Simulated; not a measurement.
# Ga4Sr4Cu8Si, PBE: a self-consistent calculation at fixed positions

Program: an electronic-structure code (development build), plane waves with its own PAW datasets. The cell is a crystal's, with a point defect. It was generated, and needn't be a real material.

## Input

Lengths are in Å, energies in eV and positions fractional. Keys for the starting density, mixing and convergence are left out.

```yaml
crystal:
  lattice:
    - [4.304654, 2.485402, -5.365613]
    - [-4.336531, 7.483934, -0.012768]
    - [2.169173, 1.238685, 5.377302]
  atoms:
    - { symbol: Ga, position: [0.001963, 0.247916, 0.502825] }
    - { symbol: Ga, position: [0.005398, 0.749055, 0.496303] }
    - { symbol: Ga, position: [0.499239, 0.495916, 0.988631] }
    - { symbol: Ga, position: [0.505393, 0.003787, 0.005622] }
    - { symbol: Sr, position: [0.002075, 0.998837, 0.998654] }
    - { symbol: Sr, position: [0.003044, 0.49476, 0.00978] }
    - { symbol: Sr, position: [0.496959, 0.746899, 0.51244] }
    - { symbol: Sr, position: [0.497782, 0.251124, 0.496246] }
    - { symbol: Cu, position: [0.306007, 0.75012, 0.871701] }
    - { symbol: Cu, position: [0.319198, 0.249043, 0.87453] }
    - { symbol: Cu, position: [0.810538, 0.993204, 0.384415] }
    - { symbol: Cu, position: [0.811349, 0.497654, 0.382353] }
    - { symbol: Cu, position: [0.184557, 0.494825, 0.624548] }
    - { symbol: Cu, position: [0.188672, 0.005839, 0.618311] }
    - { symbol: Cu, position: [0.688445, 0.743526, 0.118551] }
    - { symbol: Cu, position: [0.691783, 0.250682, 0.12287] }
    - { symbol: Si, position: [0.629159, 0.512443, 0.752246] }
kpoints:
  mp_grid: { grid: [3, 2, 4], shift: [0.0, 0.5, 0.0] }
magnetization:
  spin_polarized: false
scf:
  occupations: { method: fermi_dirac, width: 0.0219 }
  lower_state_search: "off"
hamiltonian:
  pseudopotentials: { kind: paw }
  xc: pbe
basis:
  ecutwfc: 420
```

## Result

- Free energy: -82946.0583 eV per cell, -4879.1799 eV per atom (its zero depends on the PAW datasets)
- Energy extrapolated to zero smearing: -82946.0486 eV per cell
- Valence electrons: 248
- k-points at the start of the run: 12
- Spin: not polarised

Electrons near each atom are the smooth valence density's integral over a sphere (radii in Å: Ga 1.40, Sr 1.40, Cu 1.40, Si 1.40). The spheres may overlap, only waves up to 11 Å⁻¹ are summed, and the values aren't ionic charges.

| Atom | Electrons |
|---|---|
| Ga 1 | 12.21 |
| Ga 2 | 12.19 |
| Ga 3 | 12.69 |
| Ga 4 | 12.18 |
| Sr 5 | 8.01 |
| Sr 6 | 8.15 |
| Sr 7 | 8.19 |
| Sr 8 | 8.11 |
| Cu 9 | 18.62 |
| Cu 10 | 18.69 |
| Cu 11 | 18.61 |
| Cu 12 | 18.63 |
| Cu 13 | 18.66 |
| Cu 14 | 18.63 |
| Cu 15 | 18.61 |
| Cu 16 | 18.65 |
| Si 17 | 3.93 |

Long-wave Fourier components of the smooth valence density, as its integral over the cell times exp(-iG·r), in electrons:

| h k l | d, Å | Re | Im |
|---|---|---|---|
| 0 1 0 | 8.649 | -4.40 | -1.33 |
| 1 0 0 | 6.769 | -1.86 | 2.11 |
| 0 0 1 | 5.487 | -1.52 | 4.98 |
| 1 0 -1 | 5.373 | -141 | 4.42 |
| 1 -1 0 | 5.335 | 2.64 | -3.48 |
| 1 1 0 | 5.326 | 1.17 | -1.64 |
| 0 1 -1 | 4.642 | -1.07 | 2.79 |
| 0 1 1 | 4.624 | -0.84 | -3.02 |
| 1 1 -1 | 4.570 | -0.93 | -0.86 |
| 1 -1 -1 | 4.558 | -1.11 | -4.12 |
| 0 2 0 | 4.325 | 2.15 | 0.02 |
| 1 -2 0 | 3.647 | 29.7 | 0.50 |
| 1 2 0 | 3.642 | 28.3 | 3.51 |
| 1 0 1 | 3.640 | 27.5 | -1.31 |

This state isn't known to be the ground state.
